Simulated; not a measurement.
# RbBH4, CAM-B3LYP: a self-consistent calculation at fixed positions

Program: an electronic-structure code (development build), plane waves with its own PAW datasets. The cell is strained, with displaced atoms. It was generated, and needn't be a real material.

## Input

Lengths are in Å, energies in eV and positions fractional. Keys for the starting density, mixing and convergence are left out.

```yaml
crystal:
  lattice:
    - [2.680509, 2.565048, -0.015799]
    - [2.686473, -2.571284, 0.004801]
    - [0.008011, 0.015687, -3.938806]
  atoms:
    - { symbol: Rb, position: [0.006719, 0.997615, 0.997086] }
    - { symbol: B, position: [0.508943, 0.503004, 0.497633] }
    - { symbol: H, position: [0.506543, 0.252805, 0.672683] }
    - { symbol: H, position: [0.500773, 0.717747, 0.676865] }
    - { symbol: H, position: [0.25276, 0.502283, 0.333038] }
    - { symbol: H, position: [0.743013, 0.519457, 0.318999] }
kpoints:
  mp_grid: { grid: [3, 3, 3], shift: [0, 0, 0] }
magnetization:
  spin_polarized: false
scf:
  occupations: { method: fermi_dirac }
hamiltonian:
  pseudopotentials: { kind: paw }
  xc: cam_b3lyp
basis:
  ecutwfc: 420
```

## Result

The hybrid ran on the mesh above. Its free energy and density were then corrected to a 5×5×5 mesh, by adding the change that a BLYP run showed between the two meshes.

- Free energy: -3503.8479 eV per cell, -583.9747 eV per atom (its zero depends on the PAW datasets)
- Valence electrons: 16
- k-points at the start of the run: 14
- Spin: not polarised

Electrons near each atom are the smooth valence density's integral over a sphere (radii in Å: Rb 1.40, B 1.15, H 0.66). The spheres may overlap, only waves up to 11 Å⁻¹ are summed, and the values aren't ionic charges.

| Atom | Electrons |
|---|---|
| Rb 1 | 7.53 |
| B 2 | 4.10 |
| H 3 | 0.86 |
| H 4 | 0.94 |
| H 5 | 0.86 |
| H 6 | 0.89 |

Long-wave Fourier components of the smooth valence density, as its integral over the cell times exp(-iG·r), in electrons:

| h k l | d, Å | Re | Im |
|---|---|---|---|
| 0 0 1 | 3.939 | 1.89 | 0.08 |
| 0 1 0 | 3.715 | 1.47 | 0.21 |
| 1 0 0 | 3.706 | 1.57 | -0.08 |
| 1 0 1 | 2.711 | 5.54 | -1.30 |
| 0 1 -1 | 2.707 | 5.49 | -1.18 |
| 0 1 1 | 2.699 | 5.62 | 1.18 |
| 1 0 -1 | 2.688 | 5.47 | 0.93 |
| 1 1 0 | 2.683 | 5.01 | -0.19 |
| 1 -1 0 | 2.568 | 4.72 | -0.22 |
| 1 1 1 | 2.222 | 1.64 | 0.13 |
| 1 1 -1 | 2.213 | 1.66 | -0.25 |
| 1 -1 1 | 2.159 | 1.50 | -0.11 |
| 1 -1 -1 | 2.143 | 1.52 | -0.18 |
| 0 0 2 | 1.969 | 1.21 | 0.06 |

This state isn't known to be the ground state.
